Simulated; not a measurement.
# Hg2V4O10Ag, r2SCAN: a self-consistent calculation at fixed positions

Program: an electronic-structure code (development build), plane waves with its own PAW datasets. The system is an isolated atom, molecule or cluster in a periodic box.

## Input

Lengths are in Å, energies in eV and positions fractional. Keys for the starting density, mixing and convergence are left out.

```yaml
crystal:
  lattice:
    - [15.479466, 0.0, 0.0]
    - [0.0, 15.312984, 0.0]
    - [0.0, 0.0, 16.034275]
  atoms:
    - { symbol: Hg, position: [0.681176647, 0.385946476, 0.440633481] }
    - { symbol: V, position: [0.663423458, 0.602455334, 0.558179115] }
    - { symbol: O, position: [0.692957643, 0.555945422, 0.464370838] }
    - { symbol: O, position: [0.627080977, 0.519971177, 0.616010718] }
    - { symbol: O, position: [0.582677889, 0.670387206, 0.535074009] }
    - { symbol: V, position: [0.431022044, 0.689619498, 0.37278239] }
    - { symbol: O, position: [0.453047727, 0.646802006, 0.46461341] }
    - { symbol: Ag, position: [0.49589466, 0.503434749, 0.481402467] }
    - { symbol: V, position: [0.499500038, 0.390669841, 0.31680874] }
    - { symbol: O, position: [0.576548874, 0.447184829, 0.369526875] }
    - { symbol: O, position: [0.463863642, 0.310380502, 0.379553846] }
    - { symbol: O, position: [0.501403513, 0.402570798, 0.58339451] }
    - { symbol: O, position: [0.428129736, 0.463592319, 0.296418252] }
    - { symbol: Hg, position: [0.496560888, 0.507259819, 0.703581748] }
    - { symbol: V, position: [0.307042357, 0.506423741, 0.576272881] }
    - { symbol: O, position: [0.346149383, 0.467103455, 0.480505108] }
    - { symbol: O, position: [0.392050739, 0.564271096, 0.632828704] }
kpoints:
  mp_grid: { grid: [1, 1, 1], shift: [0.0, 0.0, 0.0] }
magnetization:
  spin_polarized: false
scf:
  occupations: { method: fermi_dirac }
  lower_state_search: "off"
hamiltonian:
  pseudopotentials: { kind: paw }
  xc: r2scan
total_charge: 1
basis:
  ecutwfc: 500
```

## Result

- Free energy: -52588.2676 eV per cell, -3093.4275 eV per atom (its zero depends on the PAW datasets)
- Energy extrapolated to zero smearing: -52588.0288 eV per cell
- Valence electrons: 170
- k-points at the start of the run: 1
- Spin: not polarised

Electrons near each atom are the smooth valence density's integral over a sphere (radii in Å: Hg 1.40, V 1.40, O 0.95, Ag 1.40). The spheres may overlap, only waves up to 11 Å⁻¹ are summed, and the values aren't ionic charges.

| Atom | Electrons |
|---|---|
| Hg 1 | 18.39 |
| V 2 | 14.21 |
| O 3 | 5.59 |
| O 4 | 5.66 |
| O 5 | 5.64 |
| V 6 | 12.49 |
| O 7 | 5.62 |
| Ag 8 | 17.83 |
| V 9 | 14.51 |
| O 10 | 5.71 |
| O 11 | 5.60 |
| O 12 | 5.29 |
| O 13 | 5.72 |
| Hg 14 | 18.38 |
| V 15 | 12.56 |
| O 16 | 5.53 |
| O 17 | 5.57 |

Long-wave Fourier components of the smooth valence density, as its integral over the cell times exp(-iG·r), in electrons:

| h k l | d, Å | Re | Im |
|---|---|---|---|
| 0 0 1 | 16.034 | -126 | -5.58 |
| 1 0 0 | 15.479 | -129 | 12.0 |
| 0 1 0 | 15.313 | -137 | 1.37 |
| 1 0 1 | 11.137 | 93.3 | -8.43 |
| 1 0 -1 | 11.137 | 88.2 | -20.5 |
| 0 1 1 | 11.074 | 86.9 | -9.59 |
| 0 1 -1 | 11.074 | 115 | 0.33 |
| 1 1 0 | 10.886 | 109 | -10.6 |
| 1 -1 0 | 10.886 | 97.2 | -6.63 |
| 1 1 1 | 9.007 | -70.3 | 11.1 |
| 1 1 -1 | 9.007 | -81.0 | 19.9 |
| 1 -1 1 | 9.007 | -81.4 | 15.9 |
| 1 -1 -1 | 9.007 | -52.4 | -5.99 |
| 0 0 2 | 8.017 | 42.9 | 12.0 |

This state isn't known to be the ground state.
